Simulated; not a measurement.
# Sn2P2, r2SCAN: a self-consistent calculation at fixed positions

Program: an electronic-structure code (development build), plane waves with its own PAW datasets. The cell is a crystal's, with a point defect. It was generated, and needn't be a real material.

## Input

Lengths are in Å, energies in eV and positions fractional. Keys for the starting density, mixing and convergence are left out.

```yaml
crystal:
  lattice:
    - [-1.935342, 1.89787, 3.02628]
    - [3.899831, 0.006903, 0.014291]
    - [1.949149, 5.842912, -3.113331]
  atoms:
    - { symbol: Sn, position: [0.081781, 0.063366, 0.004439] }
    - { symbol: P, position: [0.437707, 0.853006, 0.50922] }
    - { symbol: P, position: [0.243697, 0.479758, 0.230884] }
    - { symbol: Sn, position: [0.776417, 0.464086, 0.805812] }
kpoints:
  mp_grid: { grid: [5, 6, 3], shift: [0.0, 0.5, 0.5] }
magnetization:
  spin_polarized: false
scf:
  occupations: { method: cold, width: 0.2384 }
  lower_state_search: "off"
hamiltonian:
  pseudopotentials: { kind: paw }
  xc: r2scan
basis:
  ecutwfc: 500
```

## Result

- Free energy: -13592.2137 eV per cell, -3398.0534 eV per atom (its zero depends on the PAW datasets)
- Energy extrapolated to zero smearing: -13592.2139 eV per cell
- Valence electrons: 38
- k-points at the start of the run: 45
- Spin: not polarised

Electrons near each atom are the smooth valence density's integral over a sphere (radii in Å: Sn 1.40, P 1.39). The spheres may overlap, only waves up to 11 Å⁻¹ are summed, and the values aren't ionic charges.

| Atom | Electrons |
|---|---|
| Sn 1 | 12.57 |
| P 2 | 4.03 |
| P 3 | 4.35 |
| Sn 4 | 12.40 |

Long-wave Fourier components of the smooth valence density, as the integral over the cell of the density times exp(-iG·r), in electrons:

| h k l | d, Å | Re | Im |
|---|---|---|---|
| 0 0 1 | 6.605 | 12.8 | 7.33 |
| 1 0 0 | 3.571 | 7.57 | 1.36 |
| 0 1 1 | 3.351 | 5.05 | -12.0 |
| 1 -1 0 | 3.330 | 3.79 | -5.99 |
| 0 0 2 | 3.303 | 2.13 | 4.44 |
| 0 1 0 | 3.298 | -1.33 | -4.01 |
| 1 -1 -1 | 3.276 | -0.23 | -0.92 |
| 1 0 1 | 3.236 | -0.19 | 0.13 |
| 1 0 -1 | 3.055 | 18.7 | -1.76 |
| 0 1 2 | 2.752 | 15.8 | -5.22 |
| 1 -1 1 | 2.742 | 15.4 | -6.76 |
| 0 1 -1 | 2.667 | 2.12 | 1.12 |
| 1 -1 -2 | 2.654 | 3.44 | 5.74 |
| 1 0 2 | 2.513 | -0.82 | -7.35 |

This state isn't known to be the ground state.
